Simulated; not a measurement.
# Pa, PBE: a self-consistent calculation at fixed positions

Program: an electronic-structure code (development build), plane waves with its own PAW datasets. The cell matches entry 2310022 of the Crystallography Open Database, at 1.026 times its volume per atom.

## Input

Lengths are in Å, energies in eV and positions fractional. Keys for the starting density, mixing and convergence are left out.

```yaml
crystal:
  lattice:
    - [-1.979142, 1.979142, 1.632729]
    - [1.979142, -1.979142, 1.632729]
    - [1.979142, 1.979142, -1.632729]
  atoms:
    - { symbol: Pa, position: [0.0, 0.0, 0.0] }
kpoints:
  mp_grid: { grid: [7, 7, 6], shift: [0.5, 0.5, 0.0] }
magnetization:
  spin_polarized: false
scf:
  occupations: { method: fermi_dirac }
  lower_state_search: "off"
hamiltonian:
  pseudopotentials: { kind: paw }
  xc: pbe
basis:
  ecutwfc: 420
```

## Result

- Free energy: -13647.8322 eV per cell, -13647.8322 eV per atom (its zero depends on the PAW datasets)
- Energy extrapolated to zero smearing: -13647.7908 eV per cell
- Valence electrons: 13
- k-points at the start of the run: 88
- Spin: not polarised

Electrons near each atom are the smooth valence density's integral over a sphere (radii in Å: Pa 1.40). The spheres may overlap, only waves up to 11 Å⁻¹ are summed, and the values aren't ionic charges.

| Atom | Electrons |
|---|---|
| Pa 1 | 9.97 |

Long-wave Fourier components of the smooth valence density, as its integral over the cell times exp(-iG·r), in electrons:

| h k l | d, Å | Re | Im |
|---|---|---|---|
| 0 0 1 | 2.799 | 4.06 | 0.00 |
| 1 -1 0 | 2.799 | 4.06 | 0.00 |
| 0 1 0 | 2.519 | 3.17 | 0.00 |
| 0 1 -1 | 2.519 | 3.17 | 0.00 |
| 1 0 0 | 2.519 | 3.17 | 0.00 |
| 1 0 -1 | 2.519 | 3.17 | 0.00 |
| 1 -1 1 | 1.979 | 1.52 | 0.00 |
| 1 -1 -1 | 1.979 | 1.52 | 0.00 |
| 1 1 -1 | 1.633 | 0.60 | 0.00 |
| 2 -1 0 | 1.556 | 0.38 | 0.00 |
| 2 -1 -1 | 1.556 | 0.38 | 0.00 |
| 0 1 1 | 1.556 | 0.38 | 0.00 |
| 0 1 -2 | 1.556 | 0.39 | 0.00 |
| 1 0 1 | 1.556 | 0.38 | 0.00 |

This state isn't known to be the ground state.
